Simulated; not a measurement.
# La2, HSE06: a self-consistent calculation at fixed positions

Program: an electronic-structure code (development build), plane waves with its own PAW datasets. The cell is a known structure type with other elements put in, at an estimated volume. It was generated, and needn't be a real material.

## Input

Lengths are in Å, energies in eV and positions fractional. Keys for the starting density, mixing and convergence are left out.

```yaml
crystal:
  lattice:
    - [1.97487643, 3.29911114, -0.04781323]
    - [-1.9545965, 3.28740319, -0.02754635]
    - [-0.03214242, -0.06900335, 6.40544502]
  atoms:
    - { symbol: La, position: [0.335459, 0.309228, 0.239833] }
    - { symbol: La, position: [0.675816, 0.678541, 0.743774] }
kpoints:
  mp_grid: { grid: [3, 3, 2], shift: [0, 0, 0] }
magnetization:
  spin_polarized: false
scf:
  occupations: { method: fermi_dirac }
hamiltonian:
  pseudopotentials: { kind: paw }
  xc: hse06
basis:
  ecutwfc: 420
```

## Result

The hybrid ran on the mesh above. Its free energy and density were then corrected to a 5×5×3 mesh, by adding the change that a PBE run showed between the two meshes.

- Free energy: -12508.9735 eV per cell, -6254.4868 eV per atom (its zero depends on the PAW datasets)
- Valence electrons: 22
- k-points at the start of the run: 10
- Spin: not polarised

Electrons near each atom are the smooth valence density's integral over a sphere (radii in Å: La 1.40). The spheres may overlap, only waves up to 11 Å⁻¹ are summed, and the values aren't ionic charges.

| Atom | Electrons |
|---|---|
| La 1 | 8.15 |
| La 2 | 8.15 |

Long-wave Fourier components of the smooth valence density, as its integral over the cell times exp(-iG·r), in electrons:

| h k l | d, Å | Re | Im |
|---|---|---|---|
| 0 0 1 | 6.404 | 0.21 | 0.01 |
| 1 0 0 | 3.383 | -4.50 | 0.16 |
| 0 1 0 | 3.365 | -3.72 | -0.14 |
| 1 1 0 | 3.293 | -5.52 | -0.02 |
| 0 0 2 | 3.202 | -8.53 | -0.88 |
| 1 0 -1 | 3.016 | 6.81 | -0.59 |
| 0 1 -1 | 2.982 | 7.03 | -0.09 |
| 0 1 1 | 2.976 | -7.04 | -0.64 |
| 1 0 1 | 2.967 | -6.77 | -0.11 |
| 1 1 -1 | 2.955 | -6.06 | 0.29 |
| 1 1 1 | 2.902 | 5.78 | 0.32 |
| 1 0 -2 | 2.349 | 2.44 | -0.34 |
| 0 1 -2 | 2.323 | 1.99 | -0.13 |
| 1 1 -2 | 2.321 | 2.83 | -0.28 |

This state isn't known to be the ground state.
